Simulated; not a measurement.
# Br2Ba2Ir2Sb, a composed functional: a self-consistent calculation at fixed positions

Program: an electronic-structure code (development build), plane waves with its own PAW datasets. The cell is a crystal's, with a point defect. It was generated, and needn't be a real material.

## Input

Lengths are in Å, energies in eV and positions fractional. Keys for the starting density, mixing and convergence are left out.

```yaml
crystal:
  lattice:
    - [4.965445, -0.082756, -0.000644]
    - [-0.082756, 4.858524, 0.00313]
    - [-0.00105, 0.005103, 8.333539]
  atoms:
    - { symbol: Br, position: [0.245462, 0.261973, 0.646088] }
    - { symbol: Br, position: [0.725498, 0.736314, 0.347769] }
    - { symbol: Ba, position: [0.235819, 0.242688, 0.203242] }
    - { symbol: Ba, position: [0.73429, 0.722166, 0.833214] }
    - { symbol: Ir, position: [0.753702, 0.25499, 0.009343] }
    - { symbol: Ir, position: [0.248125, 0.778171, 0.991646] }
    - { symbol: Sb, position: [0.804562, 0.2237, 0.528163] }
kpoints:
  mp_grid: { grid: [2, 2, 1], shift: [0, 0, 0] }
magnetization:
  spin_polarized: false
scf:
  occupations: { method: gaussian, width: 0.1494 }
hamiltonian:
  pseudopotentials: { kind: paw }
  xc:
    exchange: pbe
    correlation: pbe
    exx: { coeff: 0.359, omega: 0.152 }
basis:
  ecutwfc: 420
```

## Result

The hybrid ran on the mesh above. Its free energy and density were then corrected to a 4×4×2 mesh, by adding the change that a PBE run showed between the two meshes.

- Free energy: -47847.3204 eV per cell, -6835.3315 eV per atom (its zero depends on the PAW datasets)
- Valence electrons: 83
- k-points at the start of the run: 4
- Spin: not polarised

Electrons near each atom are the smooth valence density's integral over a sphere (radii in Å: Br 1.40, Ba 1.40, Ir 1.40, Sb 1.40). The spheres may overlap, only waves up to 11 Å⁻¹ are summed, and the values aren't ionic charges.

| Atom | Electrons |
|---|---|
| Br 1 | 6.19 |
| Br 2 | 6.05 |
| Ba 3 | 7.49 |
| Ba 4 | 7.60 |
| Ir 5 | 15.89 |
| Ir 6 | 15.91 |
| Sb 7 | 13.06 |

Long-wave Fourier components of the smooth valence density, as its integral over the cell times exp(-iG·r), in electrons:

| h k l | d, Å | Re | Im |
|---|---|---|---|
| 0 0 1 | 8.334 | 17.6 | 1.39 |
| 1 0 0 | 4.963 | 3.81 | 11.2 |
| 0 1 0 | 4.856 | 2.38 | -11.9 |
| 1 0 -1 | 4.265 | 0.36 | -9.34 |
| 1 0 1 | 4.264 | -6.34 | -8.73 |
| 0 1 1 | 4.198 | -2.21 | 11.3 |
| 0 1 -1 | 4.194 | 2.46 | 12.3 |
| 0 0 2 | 4.167 | 25.8 | -2.27 |
| 1 -1 0 | 3.531 | -15.6 | 3.16 |
| 1 1 0 | 3.414 | 16.8 | -6.58 |
| 1 -1 -1 | 3.253 | -13.8 | -5.30 |
| 1 -1 1 | 3.250 | -14.5 | -8.98 |
| 1 0 -2 | 3.192 | 9.30 | 11.2 |
| 1 0 2 | 3.191 | -2.74 | 7.01 |

This state isn't known to be the ground state.
